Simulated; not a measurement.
# Dy4Ge8Ni4, PBE: a self-consistent calculation at fixed positions

Program: an electronic-structure code (development build), plane waves with its own PAW datasets. The cell is strained, with displaced atoms. It was generated, and needn't be a real material.

## Input

Lengths are in Å, energies in eV and positions fractional. Keys for the starting density, mixing and convergence are left out.

```yaml
crystal:
  lattice:
    - [0.130547, 8.760372, 0.057063]
    - [4.178255, 0.061535, -0.025313]
    - [2.202094, 4.360276, -7.730896]
  atoms:
    - { symbol: Dy, position: [0.685085, 0.247091, 0.62063] }
    - { symbol: Dy, position: [0.306064, 0.812254, 0.426261] }
    - { symbol: Dy, position: [0.292987, 0.959415, 0.003268] }
    - { symbol: Dy, position: [0.728089, 0.980978, 0.983712] }
    - { symbol: Ge, position: [0.91431, 0.389698, 0.182041] }
    - { symbol: Ge, position: [0.060366, 0.665144, 0.815822] }
    - { symbol: Ge, position: [0.56373, 0.54834, 0.859166] }
    - { symbol: Ge, position: [0.424982, 0.431201, 0.154475] }
    - { symbol: Ge, position: [0.356856, 0.164846, 0.632049] }
    - { symbol: Ge, position: [0.052928, 0.263199, 0.620926] }
    - { symbol: Ge, position: [0.636061, 0.823326, 0.386463] }
    - { symbol: Ge, position: [0.938518, 0.808944, 0.38263] }
    - { symbol: Ni, position: [0.593266, 0.359692, 0.3068] }
    - { symbol: Ni, position: [0.106364, 0.353442, 0.319628] }
    - { symbol: Ni, position: [0.432581, 0.67434, 0.71772] }
    - { symbol: Ni, position: [0.897416, 0.632848, 0.663073] }
kpoints:
  mp_grid: { grid: [3, 5, 3], shift: [0.0, 0.5, 0.0] }
magnetization:
  spin_polarized: false
scf:
  occupations: { method: fermi_dirac }
  lower_state_search: "off"
hamiltonian:
  pseudopotentials: { kind: paw }
  xc: pbe
basis:
  ecutwfc: 420
```

## Result

- Free energy: -100132.7030 eV per cell, -6258.2939 eV per atom (its zero depends on the PAW datasets)
- Energy extrapolated to zero smearing: -100131.1585 eV per cell
- Valence electrons: 264
- k-points at the start of the run: 23
- Spin: not polarised

Electrons near each atom are the smooth valence density's integral over a sphere (radii in Å: Dy 1.40, Ge 1.40, Ni 1.38). The spheres may overlap, only waves up to 11 Å⁻¹ are summed, and the values aren't ionic charges.

| Atom | Electrons |
|---|---|
| Dy 1 | 18.14 |
| Dy 2 | 18.10 |
| Dy 3 | 17.93 |
| Dy 4 | 17.92 |
| Ge 5 | 12.82 |
| Ge 6 | 12.85 |
| Ge 7 | 13.70 |
| Ge 8 | 13.33 |
| Ge 9 | 13.19 |
| Ge 10 | 13.48 |
| Ge 11 | 13.26 |
| Ge 12 | 13.15 |
| Ni 13 | 17.96 |
| Ni 14 | 17.77 |
| Ni 15 | 18.20 |
| Ni 16 | 18.19 |

Long-wave Fourier components of the smooth valence density, as its integral over the cell times exp(-iG·r), in electrons:

| h k l | d, Å | Re | Im |
|---|---|---|---|
| 0 0 1 | 7.746 | -30.4 | 6.48 |
| 1 0 0 | 7.667 | -16.5 | 3.52 |
| 1 0 1 | 7.580 | -14.0 | -3.12 |
| 1 0 -1 | 4.474 | -9.10 | 3.40 |
| 1 0 2 | 4.422 | -4.62 | -8.45 |
| 2 0 1 | 4.378 | -26.6 | 10.4 |
| 0 1 1 | 4.045 | -12.0 | 5.44 |
| 0 1 0 | 4.020 | -22.1 | 6.26 |
| 0 0 2 | 3.873 | -21.7 | 1.83 |
| 2 0 0 | 3.834 | 15.1 | 3.42 |
| 1 1 1 | 3.814 | 10.4 | 6.41 |
| 2 0 2 | 3.790 | -6.66 | 7.86 |
| 1 -1 0 | 3.727 | -13.8 | -7.11 |
| 1 1 2 | 3.429 | -11.4 | 6.86 |

This state isn't known to be the ground state.
